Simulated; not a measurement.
# O6CoReSr2, PBE: a self-consistent calculation at fixed positions

Program: an electronic-structure code (development build), plane waves with its own PAW datasets. The cell is strained, with displaced atoms. It was generated, and needn't be a real material.

## Input

Lengths are in Å, energies in eV and positions fractional. Keys for the starting density, mixing and convergence are left out.

```yaml
crystal:
  lattice:
    - [0.068729, 5.767459, 0.022133]
    - [5.656692, 0.068729, 0.061201]
    - [2.818972, 2.902276, -4.081788]
  atoms:
    - { symbol: O, position: [0.28338, 0.297654, 0.939798] }
    - { symbol: O, position: [0.269161, 0.775675, 0.038988] }
    - { symbol: O, position: [0.78069, 0.704657, 0.977197] }
    - { symbol: O, position: [0.723434, 0.232387, 0.004521] }
    - { symbol: Co, position: [0.020785, 0.94706, 0.973995] }
    - { symbol: Re, position: [0.536009, 0.565609, 0.949945] }
    - { symbol: Sr, position: [0.763014, 0.247047, 0.467822] }
    - { symbol: Sr, position: [0.290827, 0.787224, 0.471923] }
    - { symbol: O, position: [0.299787, 0.306731, 0.421987] }
    - { symbol: O, position: [0.775202, 0.716373, 0.541261] }
kpoints:
  mp_grid: { grid: [4, 4, 5], shift: [0.0, 0.0, 0.0] }
magnetization:
  spin_polarized: false
scf:
  occupations: { method: fermi_dirac }
  lower_state_search: "off"
hamiltonian:
  pseudopotentials: { kind: paw }
  xc: pbe
basis:
  ecutwfc: 420
```

## Result

- Free energy: -26489.1615 eV per cell, -2648.9162 eV per atom (its zero depends on the PAW datasets)
- Energy extrapolated to zero smearing: -26489.0525 eV per cell
- Valence electrons: 88
- k-points at the start of the run: 42
- Spin: not polarised

Electrons near each atom are the smooth valence density's integral over a sphere (radii in Å: O 0.95, Co 1.39, Re 1.40, Sr 1.40). The spheres may overlap, only waves up to 11 Å⁻¹ are summed, and the values aren't ionic charges.

| Atom | Electrons |
|---|---|
| O 1 | 5.55 |
| O 2 | 5.75 |
| O 3 | 5.86 |
| O 4 | 5.59 |
| Co 5 | 16.75 |
| Re 6 | 15.10 |
| Sr 7 | 7.98 |
| Sr 8 | 8.03 |
| O 9 | 5.65 |
| O 10 | 5.83 |

Long-wave Fourier components of the smooth valence density, as its integral over the cell times exp(-iG·r), in electrons:

| h k l | d, Å | Re | Im |
|---|---|---|---|
| 1 0 0 | 4.742 | 0.01 | 0.82 |
| 0 1 0 | 4.710 | 0.72 | 8.95 |
| 1 0 1 | 4.709 | 0.36 | 0.39 |
| 0 1 1 | 4.618 | -0.18 | 6.78 |
| 0 0 1 | 4.123 | 22.3 | 3.30 |
| 1 1 1 | 4.086 | 20.4 | -0.95 |
| 1 -1 0 | 3.990 | 19.6 | -7.66 |
| 1 1 0 | 2.933 | 19.2 | -0.24 |
| 2 0 1 | 2.883 | 19.8 | -4.58 |
| 1 -1 1 | 2.881 | 19.2 | 2.85 |
| 1 1 2 | 2.873 | 17.7 | 2.83 |
| 1 -1 -1 | 2.853 | 16.7 | -13.3 |
| 0 2 1 | 2.827 | 16.1 | 4.43 |
| 0 1 -1 | 2.493 | 7.55 | 6.49 |

This state isn't known to be the ground state.
